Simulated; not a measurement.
# CH2Br2, r2SCAN: a self-consistent calculation at fixed positions

Program: an electronic-structure code (development build), plane waves with its own PAW datasets. The system is an isolated atom, molecule or cluster in a periodic box.

## Input

Lengths are in Å, energies in eV and positions fractional. Keys for the starting density, mixing and convergence are left out.

```yaml
crystal:
  lattice:
    - [13.189605, 0.0, 0.0]
    - [0.0, 13.718232, 0.0]
    - [0.0, 0.0, 13.934291]
  atoms:
    - { symbol: C, position: [0.489616985, 0.543352732, 0.53025418] }
    - { symbol: H, position: [0.57031842, 0.567543647, 0.528569631] }
    - { symbol: H, position: [0.455263945, 0.586876034, 0.593281759] }
    - { symbol: Br, position: [0.47584053, 0.413123966, 0.554577063] }
    - { symbol: Br, position: [0.42968158, 0.581575147, 0.406718241] }
kpoints:
  mp_grid: { grid: [1, 1, 1], shift: [0.0, 0.0, 0.0] }
magnetization:
  spin_polarized: false
scf:
  occupations: { method: fixed }
  lower_state_search: "off"
hamiltonian:
  pseudopotentials: { kind: paw }
  xc: r2scan
basis:
  ecutwfc: 500
```

## Result

- Free energy: -5869.2267 eV per cell, -1173.8453 eV per atom (its zero depends on the PAW datasets)
- Valence electrons: 20
- k-points at the start of the run: 1
- Spin: not polarised

Electrons near each atom are the smooth valence density's integral over a sphere (radii in Å: C 1.06, H 0.66, Br 1.40). The spheres may overlap, only waves up to 11 Å⁻¹ are summed, and the values aren't ionic charges.

| Atom | Electrons |
|---|---|
| C 1 | 4.22 |
| H 2 | 0.85 |
| H 3 | 0.80 |
| Br 4 | 6.32 |
| Br 5 | 6.16 |

Long-wave Fourier components of the smooth valence density, as its integral over the cell times exp(-iG·r), in electrons:

| h k l | d, Å | Re | Im |
|---|---|---|---|
| 0 0 1 | 13.934 | -17.5 | -0.11 |
| 0 1 0 | 13.718 | -17.0 | 1.69 |
| 1 0 0 | 13.190 | -18.3 | -4.03 |
| 0 1 1 | 9.776 | 17.3 | -1.22 |
| 0 1 -1 | 9.776 | 12.6 | -1.26 |
| 1 0 1 | 9.579 | 15.0 | 3.12 |
| 1 0 -1 | 9.579 | 17.1 | 3.52 |
| 1 1 0 | 9.508 | 16.5 | 2.01 |
| 1 -1 0 | 9.508 | 14.7 | 4.69 |
| 1 1 1 | 7.854 | -15.6 | -2.36 |
| 1 1 -1 | 7.854 | -13.2 | -1.22 |
| 1 -1 1 | 7.854 | -10.1 | -2.68 |
| 1 -1 -1 | 7.854 | -16.1 | -4.78 |
| 0 0 2 | 6.967 | 11.4 | -0.60 |

This state isn't known to be the ground state.
